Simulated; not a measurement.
# Na4O8Co2Ge2, a composed functional: a self-consistent calculation at fixed positions

Program: an electronic-structure code (development build), plane waves with its own PAW datasets. The cell is a slab in vacuum. It was generated, and needn't be a real material.

## Input

Lengths are in Å, energies in eV and positions fractional. Keys for the starting density, mixing and convergence are left out.

```yaml
crystal:
  lattice:
    - [5.408343, 0.0, 0.0]
    - [0.031137, -6.939658, 0.0]
    - [0.0, 0.0, 20.49964639]
  atoms:
    - { symbol: Na, position: [0.328889, 0.250711, 0.4534136] }
    - { symbol: Na, position: [0.691326, 0.739365, 0.57936991] }
    - { symbol: O, position: [0.39078, 0.218088, 0.56620605] }
    - { symbol: O, position: [0.617841, 0.728936, 0.4370438] }
    - { symbol: O, position: [0.155331, 0.543209, 0.43877849] }
    - { symbol: O, position: [0.852448, 0.033831, 0.5627678] }
    - { symbol: O, position: [0.206819, 0.947641, 0.42319022] }
    - { symbol: O, position: [0.806826, 0.440965, 0.54972449] }
    - { symbol: Na, position: [0.192545, 0.482838, 0.58067751] }
    - { symbol: Na, position: [0.829214, 0.98843, 0.45507565] }
    - { symbol: Co, position: [0.21027, 0.001574, 0.58248724] }
    - { symbol: Co, position: [0.811853, 0.494529, 0.45922598] }
    - { symbol: O, position: [0.294932, 0.768797, 0.54208562] }
    - { symbol: O, position: [0.714473, 0.265466, 0.4146413] }
    - { symbol: Ge, position: [0.687552, 0.246496, 0.5853587] }
    - { symbol: Ge, position: [0.325584, 0.7409, 0.45807963] }
kpoints:
  mp_grid: { grid: [4, 3, 1], shift: [0.0, 0.0, 0.0] }
magnetization:
  spin_polarized: false
scf:
  occupations: { method: fermi_dirac }
  lower_state_search: "off"
hamiltonian:
  pseudopotentials: { kind: paw }
  xc: { exchange: r2scan, correlation: pbesol }
efield:
  axis: 3
  dipole_correction: true
basis:
  ecutwfc: 500
```

## Result

- Free energy: -29405.2782 eV per cell, -1837.8299 eV per atom (its zero depends on the PAW datasets)
- Energy extrapolated to zero smearing: -29405.0825 eV per cell
- Valence electrons: 146
- k-points at the start of the run: 7
- Spin: not polarised

Electrons near each atom are the smooth valence density's integral over a sphere (radii in Å: Na 1.40, O 0.95, Co 1.39, Ge 1.40). The spheres may overlap, only waves up to 11 Å⁻¹ are summed, and the values aren't ionic charges.

| Atom | Electrons |
|---|---|
| Na 1 | 8.47 |
| Na 2 | 8.42 |
| O 3 | 5.91 |
| O 4 | 5.84 |
| O 5 | 5.80 |
| O 6 | 5.76 |
| O 7 | 5.74 |
| O 8 | 5.88 |
| Na 9 | 8.54 |
| Na 10 | 8.64 |
| Co 11 | 16.91 |
| Co 12 | 16.93 |
| O 13 | 5.84 |
| O 14 | 5.49 |
| Ge 15 | 15.00 |
| Ge 16 | 15.78 |

Long-wave Fourier components of the smooth valence density, as its integral over the cell times exp(-iG·r), in electrons:

| h k l | d, Å | Re | Im |
|---|---|---|---|
| 0 0 1 | 20.500 | -133 | 8.61 |
| 0 0 2 | 10.250 | 96.8 | -12.7 |
| 0 1 0 | 6.940 | 0.00 | -1.12 |
| 0 0 3 | 6.833 | -48.1 | 9.84 |
| 0 1 1 | 6.573 | 7.93 | 6.49 |
| 0 1 -1 | 6.573 | -5.50 | -7.15 |
| 0 1 2 | 5.747 | -16.0 | -8.16 |
| 0 1 -2 | 5.747 | 7.33 | 16.1 |
| 1 0 0 | 5.408 | -1.87 | -0.26 |
| 1 0 1 | 5.229 | 3.22 | -0.25 |
| 1 0 -1 | 5.229 | -0.19 | 0.65 |
| 0 0 4 | 5.125 | -1.34 | -0.21 |
| 0 1 3 | 4.869 | 22.0 | 6.84 |
| 0 1 -3 | 4.869 | -5.73 | -22.9 |

This state isn't known to be the ground state.
